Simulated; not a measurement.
# CsTeAu5S2, r2SCAN: a self-consistent calculation at fixed positions

Program: an electronic-structure code (development build), plane waves with its own PAW datasets. The cell is a known structure type with other elements put in, at an estimated volume. It was generated, and needn't be a real material.

## Input

Lengths are in Å, energies in eV and positions fractional. Keys for the starting density, mixing and convergence are left out.

```yaml
crystal:
  lattice:
    - [4.297425, 0.0, 0.0]
    - [0.0, 4.297425, 0.0]
    - [0.0, 0.0, 11.261421]
  atoms:
    - { symbol: Cs, position: [0.5, 0.5, 0.5] }
    - { symbol: Te, position: [0.5, 0.5, 0.0] }
    - { symbol: Au, position: [0.0, 0.0, 0.0] }
    - { symbol: Au, position: [0.0, 0.5, 0.1962] }
    - { symbol: Au, position: [0.5, 0.0, 0.1962] }
    - { symbol: Au, position: [0.0, 0.5, 0.8038] }
    - { symbol: Au, position: [0.5, 0.0, 0.8038] }
    - { symbol: S, position: [0.0, 0.0, 0.32073] }
    - { symbol: S, position: [0.0, 0.0, 0.67927] }
kpoints:
  mp_grid: { grid: [4, 4, 2], shift: [0.0, 0.0, 0.5] }
magnetization:
  spin_polarized: false
scf:
  occupations: { method: fermi_dirac }
  lower_state_search: "off"
hamiltonian:
  pseudopotentials: { kind: paw }
  xc: r2scan
basis:
  ecutwfc: 500
```

## Result

- Free energy: -80310.8686 eV per cell, -8923.4298 eV per atom (its zero depends on the PAW datasets)
- Energy extrapolated to zero smearing: -80310.8370 eV per cell
- Valence electrons: 132
- k-points at the start of the run: 6
- Spin: not polarised

Electrons near each atom are the smooth valence density's integral over a sphere (radii in Å: Cs 1.40, Te 1.40, Au 1.40, S 1.32). The spheres may overlap, only waves up to 11 Å⁻¹ are summed, and the values aren't ionic charges.

| Atom | Electrons |
|---|---|
| Cs 1 | 6.68 |
| Te 2 | 14.02 |
| Au 3 | 17.76 |
| Au 4 | 17.81 |
| Au 5 | 17.81 |
| Au 6 | 17.81 |
| Au 7 | 17.81 |
| S 8 | 5.32 |
| S 9 | 5.32 |

Long-wave Fourier components of the smooth valence density, as its integral over the cell times exp(-iG·r), in electrons:

| h k l | d, Å | Re | Im |
|---|---|---|---|
| 0 0 1 | 11.261 | 44.7 | 0.00 |
| 0 0 2 | 5.631 | -21.1 | 0.00 |
| 0 1 0 | 4.297 | 5.93 | 0.00 |
| 1 0 0 | 4.297 | 5.93 | 0.00 |
| 0 1 1 | 4.015 | 4.17 | 0.00 |
| 0 1 -1 | 4.015 | 4.17 | 0.00 |
| 1 0 1 | 4.015 | 4.17 | 0.00 |
| 1 0 -1 | 4.015 | 4.17 | 0.00 |
| 0 0 3 | 3.754 | -19.4 | 0.00 |
| 0 1 2 | 3.416 | -4.97 | 0.00 |
| 0 1 -2 | 3.416 | -4.97 | 0.00 |
| 1 0 2 | 3.416 | -4.97 | 0.00 |
| 1 0 -2 | 3.416 | -4.97 | 0.00 |
| 1 1 0 | 3.039 | -17.8 | 0.00 |

This state isn't known to be the ground state.
